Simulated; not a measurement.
# B3BiO6, r2SCAN: a self-consistent calculation at fixed positions

Program: an electronic-structure code (development build), plane waves with its own PAW datasets. The cell matches entry 2018871 of the Crystallography Open Database, at 1.041 times its volume per atom.

## Input

Lengths are in Å, energies in eV and positions fractional. Keys for the starting density, mixing and convergence are left out.

```yaml
crystal:
  lattice:
    - [3.606458, 2.530501, 0.0]
    - [3.606458, -2.530501, 0.0]
    - [1.776185, 0.0, -6.353011]
  atoms:
    - { symbol: B, position: [0.709, 0.291, 0.5] }
    - { symbol: B, position: [0.308, 0.196, 0.306] }
    - { symbol: B, position: [0.804, 0.692, 0.694] }
    - { symbol: Bi, position: [0.0, 0.0, 0.0] }
    - { symbol: O, position: [0.395, 0.313, 0.451] }
    - { symbol: O, position: [0.687, 0.605, 0.549] }
    - { symbol: O, position: [0.498, 0.086, 0.124] }
    - { symbol: O, position: [0.914, 0.502, 0.876] }
    - { symbol: O, position: [0.793, 0.023, 0.684] }
    - { symbol: O, position: [0.977, 0.207, 0.316] }
kpoints:
  mp_grid: { grid: [5, 5, 3], shift: [0.0, 0.0, 0.5] }
magnetization:
  spin_polarized: false
scf:
  occupations: { method: gaussian, width: 0.057 }
  lower_state_search: "off"
hamiltonian:
  pseudopotentials: { kind: paw }
  xc: r2scan
basis:
  ecutwfc: 500
```

## Result

- Free energy: -16299.4893 eV per cell, -1629.9489 eV per atom (its zero depends on the PAW datasets)
- Energy extrapolated to zero smearing: -16299.4893 eV per cell
- Valence electrons: 60
- k-points at the start of the run: 24
- Spin: not polarised

Electrons near each atom are the smooth valence density's integral over a sphere (radii in Å: B 1.15, Bi 1.40, O 0.95). The spheres may overlap, only waves up to 11 Å⁻¹ are summed, and the values aren't ionic charges.

| Atom | Electrons |
|---|---|
| B 1 | 4.85 |
| B 2 | 5.12 |
| B 3 | 5.12 |
| Bi 4 | 12.65 |
| O 5 | 6.04 |
| O 6 | 6.04 |
| O 7 | 5.90 |
| O 8 | 5.90 |
| O 9 | 5.97 |
| O 10 | 5.97 |

Long-wave Fourier components of the smooth valence density, as its integral over the cell times exp(-iG·r), in electrons:

| h k l | d, Å | Re | Im |
|---|---|---|---|
| 0 0 1 | 6.353 | 1.18 | 0.00 |
| 0 1 0 | 4.090 | 9.20 | -11.6 |
| 1 0 0 | 4.090 | 9.20 | 11.6 |
| 0 1 1 | 3.718 | 1.76 | -1.49 |
| 1 0 1 | 3.718 | 1.76 | 1.49 |
| 1 1 0 | 3.473 | 0.37 | 0.00 |
| 1 1 1 | 3.466 | 1.53 | 0.00 |
| 0 1 -1 | 3.215 | 20.7 | 7.52 |
| 1 0 -1 | 3.215 | 20.7 | -7.52 |
| 0 0 2 | 3.176 | 9.11 | 0.00 |
| 1 1 -1 | 2.752 | 3.98 | 0.00 |
| 1 1 2 | 2.740 | 10.4 | 0.00 |
| 0 1 2 | 2.727 | 4.41 | -7.45 |
| 1 0 2 | 2.727 | 4.41 | 7.45 |

This state isn't known to be the ground state.
